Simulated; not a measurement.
# PrAg4Sb2, BLYP: a self-consistent calculation at fixed positions

Program: an electronic-structure code (development build), plane waves with its own PAW datasets. The cell is a known structure type with other elements put in, at an estimated volume. It was generated, and needn't be a real material.

## Input

Lengths are in Å, energies in eV and positions fractional. Keys for the starting density, mixing and convergence are left out.

```yaml
crystal:
  lattice:
    - [2.350332, 4.070887, 0.0]
    - [-2.350332, 4.070887, 0.0]
    - [0.0, -2.713925, 8.189189]
  atoms:
    - { symbol: Pr, position: [0.0, 0.0, 0.0] }
    - { symbol: Ag, position: [0.14196, 0.14196, 0.42588] }
    - { symbol: Ag, position: [0.85804, 0.85804, 0.57412] }
    - { symbol: Ag, position: [0.43411, 0.43411, 0.30233] }
    - { symbol: Ag, position: [0.56589, 0.56589, 0.69767] }
    - { symbol: Sb, position: [0.25634, 0.25634, 0.76902] }
    - { symbol: Sb, position: [0.74366, 0.74366, 0.23098] }
kpoints:
  mp_grid: { grid: [5, 5, 3], shift: [0.0, 0.0, 0.5] }
magnetization:
  spin_polarized: false
scf:
  occupations: { method: fermi_dirac }
  lower_state_search: "off"
hamiltonian:
  pseudopotentials: { kind: paw }
  xc: blyp
basis:
  ecutwfc: 420
```

## Result

- Free energy: -50380.4549 eV per cell, -7197.2078 eV per atom (its zero depends on the PAW datasets)
- Energy extrapolated to zero smearing: -50380.1877 eV per cell
- Valence electrons: 119
- k-points at the start of the run: 24
- Spin: not polarised

Electrons near each atom are the smooth valence density's integral over a sphere (radii in Å: Pr 1.40, Ag 1.40, Sb 1.40). The spheres may overlap, only waves up to 11 Å⁻¹ are summed, and the values aren't ionic charges.

| Atom | Electrons |
|---|---|
| Pr 1 | 10.42 |
| Ag 2 | 18.09 |
| Ag 3 | 18.09 |
| Ag 4 | 18.14 |
| Ag 5 | 18.14 |
| Sb 6 | 13.26 |
| Sb 7 | 13.26 |

Long-wave Fourier components of the smooth valence density, as its integral over the cell times exp(-iG·r), in electrons:

| h k l | d, Å | Re | Im |
|---|---|---|---|
| 0 0 1 | 8.189 | -28.8 | 0.00 |
| 0 0 2 | 4.095 | -19.3 | 0.00 |
| 1 0 0 | 4.016 | -1.72 | 0.00 |
| 1 1 -1 | 4.016 | -1.72 | 0.00 |
| 0 1 0 | 4.016 | -1.72 | 0.00 |
| 1 0 -1 | 3.864 | -0.11 | 0.00 |
| 1 1 0 | 3.864 | -0.11 | 0.00 |
| 0 1 -1 | 3.864 | -0.11 | 0.00 |
| 1 0 1 | 3.393 | -1.43 | 0.00 |
| 1 1 -2 | 3.393 | -1.43 | 0.00 |
| 0 1 1 | 3.393 | -1.43 | 0.00 |
| 1 1 1 | 3.135 | 8.22 | 0.00 |
| 0 1 -2 | 3.135 | 8.22 | 0.00 |
| 1 0 -2 | 3.135 | 8.22 | 0.00 |

This state isn't known to be the ground state.
